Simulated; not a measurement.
# OsHf, PBE: a self-consistent calculation at fixed positions

Program: an electronic-structure code (development build), plane waves with its own PAW datasets. The cell is strained, with displaced atoms. It was generated, and needn't be a real material.

## Input

Lengths are in Å, energies in eV and positions fractional. Keys for the starting density, mixing and convergence are left out.

```yaml
crystal:
  lattice:
    - [3.220518, 0.030565, -0.039295]
    - [0.030565, 3.312798, 0.061605]
    - [-0.039295, 0.061605, 3.343321]
  atoms:
    - { symbol: Os, position: [0.572175, 0.508223, 0.464243] }
    - { symbol: Hf, position: [0.931337, 0.003907, 0.067622] }
kpoints:
  mp_grid: { grid: [6, 5, 5], shift: [0.5, 0.0, 0.0] }
magnetization:
  spin_polarized: false
scf:
  occupations: { method: cold, width: 0.0111 }
  lower_state_search: "off"
hamiltonian:
  pseudopotentials: { kind: paw }
  xc: pbe
basis:
  ecutwfc: 420
```

## Result

- Free energy: -27106.0362 eV per cell, -13553.0181 eV per atom (its zero depends on the PAW datasets)
- Energy extrapolated to zero smearing: -27106.0362 eV per cell
- Valence electrons: 42
- k-points at the start of the run: 75
- Spin: not polarised

Electrons near each atom are the smooth valence density's integral over a sphere (radii in Å: Os 1.40, Hf 1.40). The spheres may overlap, only waves up to 11 Å⁻¹ are summed, and the values aren't ionic charges.

| Atom | Electrons |
|---|---|
| Os 1 | 15.10 |
| Hf 2 | 24.44 |

Long-wave Fourier components of the smooth valence density, as its integral over the cell times exp(-iG·r), in electrons:

| h k l | d, Å | Re | Im |
|---|---|---|---|
| 0 0 1 | 3.341 | 7.10 | -10.0 |
| 0 1 0 | 3.311 | 8.45 | 0.07 |
| 1 0 0 | 3.219 | 7.80 | 12.0 |
| 0 1 1 | 2.397 | 19.9 | -5.15 |
| 1 0 -1 | 2.347 | 14.5 | 6.61 |
| 1 1 0 | 2.331 | 18.8 | 2.44 |
| 0 1 -1 | 2.309 | 19.2 | 3.71 |
| 1 0 1 | 2.290 | 20.3 | -1.36 |
| 1 -1 0 | 2.286 | 18.4 | 3.65 |
| 1 -1 -1 | 1.926 | 3.63 | 11.7 |
| 1 1 1 | 1.919 | 7.09 | 1.09 |
| 1 1 -1 | 1.904 | 4.33 | 11.5 |
| 1 -1 1 | 1.850 | 6.77 | 1.11 |
| 0 0 2 | 1.670 | 9.32 | -5.62 |

This state isn't known to be the ground state.
